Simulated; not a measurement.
# Sc2Si4B, r2SCAN: a self-consistent calculation at fixed positions

Program: an electronic-structure code (development build), plane waves with its own PAW datasets. The cell is a crystal's, with a point defect. It was generated, and needn't be a real material.

## Input

Lengths are in Å, energies in eV and positions fractional. Keys for the starting density, mixing and convergence are left out.

```yaml
crystal:
  lattice:
    - [5.604582, 3.238912, -0.003656]
    - [-1.876963, 3.2541, 0.012857]
    - [-0.008746, 0.010677, 3.976136]
  atoms:
    - { symbol: Sc, position: [0.998769, 0.991967, 0.996728] }
    - { symbol: Sc, position: [0.500286, 0.494925, 0.986977] }
    - { symbol: Si, position: [0.172091, 0.49819, 0.505007] }
    - { symbol: Si, position: [0.662035, 0.010185, 0.507325] }
    - { symbol: Si, position: [0.330791, 0.010583, 0.491998] }
    - { symbol: Si, position: [0.836109, 0.495573, 0.501888] }
    - { symbol: B, position: [0.17003, 0.539011, 0.082759] }
kpoints:
  mp_grid: { grid: [3, 5, 5], shift: [0.0, 0.0, 0.0] }
magnetization:
  spin_polarized: false
scf:
  occupations: { method: gaussian, width: 0.1147 }
  lower_state_search: "off"
hamiltonian:
  pseudopotentials: { kind: paw }
  xc: r2scan
basis:
  ecutwfc: 500
```

## Result

- Free energy: -6990.9947 eV per cell, -998.7135 eV per atom (its zero depends on the PAW datasets)
- Energy extrapolated to zero smearing: -6990.9824 eV per cell
- Valence electrons: 41
- k-points at the start of the run: 38
- Spin: not polarised

Electrons near each atom are the smooth valence density's integral over a sphere (radii in Å: Sc 1.40, Si 1.40, B 1.15). The spheres may overlap, only waves up to 11 Å⁻¹ are summed, and the values aren't ionic charges.

| Atom | Electrons |
|---|---|
| Sc 1 | 9.90 |
| Sc 2 | 9.76 |
| Si 3 | 4.79 |
| Si 4 | 4.05 |
| Si 5 | 4.12 |
| Si 6 | 4.03 |
| B 7 | 3.44 |

Long-wave Fourier components of the smooth valence density, as its integral over the cell times exp(-iG·r), in electrons:

| h k l | d, Å | Re | Im |
|---|---|---|---|
| 1 0 0 | 6.473 | 1.17 | -2.36 |
| 0 0 1 | 3.976 | 9.42 | -0.12 |
| 0 1 0 | 3.756 | -2.00 | 0.30 |
| 1 0 -1 | 3.390 | 1.76 | -0.36 |
| 1 0 1 | 3.386 | -0.04 | -2.12 |
| 1 1 0 | 3.250 | 10.4 | 2.36 |
| 1 -1 0 | 3.248 | 9.59 | 0.64 |
| 2 0 0 | 3.237 | 9.85 | -1.35 |
| 0 1 1 | 2.740 | -0.91 | 0.89 |
| 0 1 -1 | 2.721 | -1.28 | 0.29 |
| 1 -1 -1 | 2.523 | 10.8 | -0.66 |
| 1 1 1 | 2.523 | 12.2 | 2.12 |
| 2 0 -1 | 2.511 | 11.8 | -1.63 |
| 1 1 -1 | 2.510 | 11.0 | 0.68 |

This state isn't known to be the ground state.
